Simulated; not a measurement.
# K2Se, PBE with spin-orbit coupling: a self-consistent calculation at fixed positions

Program: an electronic-structure code (development build), plane waves with its own PAW datasets. The cell matches entry 1011376 of the Crystallography Open Database, at 0.971 times its volume per atom.

## Input

Lengths are in Å, energies in eV and positions fractional. Keys for the starting density, mixing and convergence are left out.

```yaml
crystal:
  lattice:
    - [0.0, 3.799847, 3.799847]
    - [3.799847, 0.0, 3.799847]
    - [3.799847, 3.799847, 0.0]
  atoms:
    - { symbol: K, position: [0.25, 0.25, 0.25] }
    - { symbol: K, position: [0.75, 0.75, 0.75] }
    - { symbol: Se, position: [0.0, 0.0, 0.0] }
kpoints:
  mp_grid: { grid: [4, 4, 4], shift: [0.0, 0.0, 0.0] }
magnetization:
  noncollinear: true
  spin_orbit: true
scf:
  occupations: { method: gaussian, width: 0.0138 }
hamiltonian:
  pseudopotentials: { kind: paw_fr }
  xc: pbe
basis:
  ecutwfc: 420
```

## Result

- Free energy: -8548.1671 eV per cell, -2849.3890 eV per atom (its zero depends on the PAW datasets)
- Energy extrapolated to zero smearing: -8548.1671 eV per cell
- Valence electrons: 34
- k-points at the start of the run: 8
- Spin: spinor wavefunctions, with every site's spin moment under 0.01 μB

Electrons near each atom are the smooth valence density's integral over a sphere (radii in Å: K 1.40, Se 1.40). The spheres may overlap, only waves up to 11 Å⁻¹ are summed, and the values aren't ionic charges.

| Atom | Electrons |
|---|---|
| K 1 | 7.86 |
| K 2 | 7.86 |
| Se 3 | 15.00 |

Long-wave Fourier components of the smooth valence density, as its integral over the cell times exp(-iG·r), in electrons:

| h k l | d, Å | Re | Im |
|---|---|---|---|
| 0 1 0 | 4.388 | 13.5 | 0.00 |
| 1 0 0 | 4.388 | 13.5 | 0.00 |
| 0 0 1 | 4.388 | 13.5 | 0.00 |
| 1 1 1 | 4.388 | 13.5 | 0.00 |
| 0 1 1 | 3.800 | 0.48 | 0.00 |
| 1 0 1 | 3.800 | 0.48 | 0.00 |
| 1 1 0 | 3.800 | 0.48 | 0.00 |
| 1 -1 0 | 2.687 | 19.1 | 0.00 |
| 0 1 -1 | 2.687 | 19.1 | 0.00 |
| 1 0 -1 | 2.687 | 19.1 | 0.00 |
| 1 2 1 | 2.687 | 19.1 | 0.00 |
| 2 1 1 | 2.687 | 19.1 | 0.00 |
| 1 1 2 | 2.687 | 19.1 | 0.00 |
| 0 2 1 | 2.291 | 8.73 | 0.00 |

This state isn't known to be the ground state.
